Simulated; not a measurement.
# Au2SrSi2, PBE: a self-consistent calculation at fixed positions

Program: an electronic-structure code (development build), plane waves with its own PAW datasets. The cell matches entry 7209413 of the Crystallography Open Database, at 0.970 times its volume per atom.

## Input

Lengths are in Å, energies in eV and positions fractional. Keys for the starting density, mixing and convergence are left out.

```yaml
crystal:
  lattice:
    - [0.0, 4.326236, 0.0]
    - [4.326236, 0.0, 0.0]
    - [2.163118, 2.163118, -5.019225]
  atoms:
    - { symbol: Au, position: [0.75, 0.25, 0.5] }
    - { symbol: Au, position: [0.25, 0.75, 0.5] }
    - { symbol: Sr, position: [0.0, 0.0, 0.0] }
    - { symbol: Si, position: [0.363, 0.363, 0.274] }
    - { symbol: Si, position: [0.637, 0.637, 0.726] }
kpoints:
  mp_grid: { grid: [5, 5, 4], shift: [0.5, 0.5, 0.5] }
magnetization:
  spin_polarized: false
scf:
  occupations: { method: fermi_dirac }
  lower_state_search: "off"
hamiltonian:
  pseudopotentials: { kind: paw }
  xc: pbe
basis:
  ecutwfc: 420
```

## Result

- Free energy: -31116.2153 eV per cell, -6223.2431 eV per atom (its zero depends on the PAW datasets)
- Energy extrapolated to zero smearing: -31116.1854 eV per cell
- Valence electrons: 56
- k-points at the start of the run: 30
- Spin: not polarised

Electrons near each atom are the smooth valence density's integral over a sphere (radii in Å: Au 1.40, Sr 1.40, Si 1.40). The spheres may overlap, only waves up to 11 Å⁻¹ are summed, and the values aren't ionic charges.

| Atom | Electrons |
|---|---|
| Au 1 | 18.20 |
| Au 2 | 18.20 |
| Sr 3 | 8.12 |
| Si 4 | 3.67 |
| Si 5 | 3.67 |

Long-wave Fourier components of the smooth valence density, as its integral over the cell times exp(-iG·r), in electrons:

| h k l | d, Å | Re | Im |
|---|---|---|---|
| 0 0 1 | 5.019 | -25.0 | 0.00 |
| 0 1 0 | 3.973 | 3.60 | 0.00 |
| 0 1 1 | 3.973 | 3.60 | 0.00 |
| 1 0 0 | 3.973 | 3.60 | 0.00 |
| 1 0 1 | 3.973 | 3.60 | 0.00 |
| 1 1 1 | 3.059 | -16.9 | 0.00 |
| 1 -1 0 | 3.059 | -16.9 | 0.00 |
| 0 1 2 | 2.647 | 5.03 | 0.00 |
| 0 1 -1 | 2.647 | 5.03 | 0.00 |
| 1 0 2 | 2.647 | 5.03 | 0.00 |
| 1 0 -1 | 2.647 | 5.03 | 0.00 |
| 1 1 0 | 2.612 | 24.0 | 0.00 |
| 1 1 2 | 2.612 | 24.0 | 0.00 |
| 1 -1 1 | 2.612 | 24.0 | 0.00 |

This state isn't known to be the ground state.
